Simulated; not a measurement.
# Zn2F4, a composed functional: a self-consistent calculation at fixed positions

Program: an electronic-structure code (development build), plane waves with its own PAW datasets. The cell is a known structure type with other elements put in, at an estimated volume. It was generated, and needn't be a real material.

## Input

Lengths are in Å, energies in eV and positions fractional. Keys for the starting density, mixing and convergence are left out.

```yaml
crystal:
  lattice:
    - [4.640438, 0.0, 0.0]
    - [0.0, 4.640438, 0.0]
    - [0.0, 0.0, 3.063512]
  atoms:
    - { symbol: Zn, position: [0.0, 0.0, 0.0] }
    - { symbol: Zn, position: [0.5, 0.5, 0.5] }
    - { symbol: F, position: [0.303, 0.303, 0.0] }
    - { symbol: F, position: [0.197, 0.803, 0.5] }
    - { symbol: F, position: [0.697, 0.697, 0.0] }
    - { symbol: F, position: [0.803, 0.197, 0.5] }
kpoints:
  mp_grid: { grid: [4, 4, 6], shift: [0.5, 0.5, 0.5] }
magnetization:
  spin_polarized: false
scf:
  occupations: { method: fermi_dirac }
  lower_state_search: "off"
hamiltonian:
  pseudopotentials: { kind: paw }
  xc:
    exchange: { pbe: { weight: 1.0, kappa: 1.265, mu: 0.1293 } }
    correlation: pbe
basis:
  ecutwfc: 420
```

## Result

- Free energy: -9762.1533 eV per cell, -1627.0255 eV per atom (its zero depends on the PAW datasets)
- Energy extrapolated to zero smearing: -9762.1533 eV per cell
- Valence electrons: 52
- k-points at the start of the run: 9
- Spin: not polarised

Electrons near each atom are the smooth valence density's integral over a sphere (radii in Å: Zn 1.40, F 0.96). The spheres may overlap, only waves up to 11 Å⁻¹ are summed, and the values aren't ionic charges.

| Atom | Electrons |
|---|---|
| Zn 1 | 11.79 |
| Zn 2 | 11.79 |
| F 3 | 6.74 |
| F 4 | 6.74 |
| F 5 | 6.74 |
| F 6 | 6.74 |

Long-wave Fourier components of the smooth valence density, as its integral over the cell times exp(-iG·r), in electrons:

| h k l | d, Å | Re | Im |
|---|---|---|---|
| 1 1 0 | 3.281 | 19.9 | 0.00 |
| 1 -1 0 | 3.281 | 19.9 | 0.00 |
| 0 1 1 | 2.557 | 8.88 | 0.00 |
| 0 1 -1 | 2.557 | 8.88 | 0.00 |
| 1 0 1 | 2.557 | 8.88 | 0.00 |
| 1 0 -1 | 2.557 | 8.88 | 0.00 |
| 0 2 0 | 2.320 | 0.07 | 0.00 |
| 2 0 0 | 2.320 | 0.07 | 0.00 |
| 1 1 1 | 2.239 | -15.9 | 0.00 |
| 1 1 -1 | 2.239 | -15.9 | 0.00 |
| 1 -1 1 | 2.239 | 15.9 | 0.00 |
| 1 -1 -1 | 2.239 | 15.9 | 0.00 |
| 1 2 0 | 2.075 | 9.68 | 0.00 |
| 1 -2 0 | 2.075 | -9.68 | 0.00 |

This state isn't known to be the ground state.
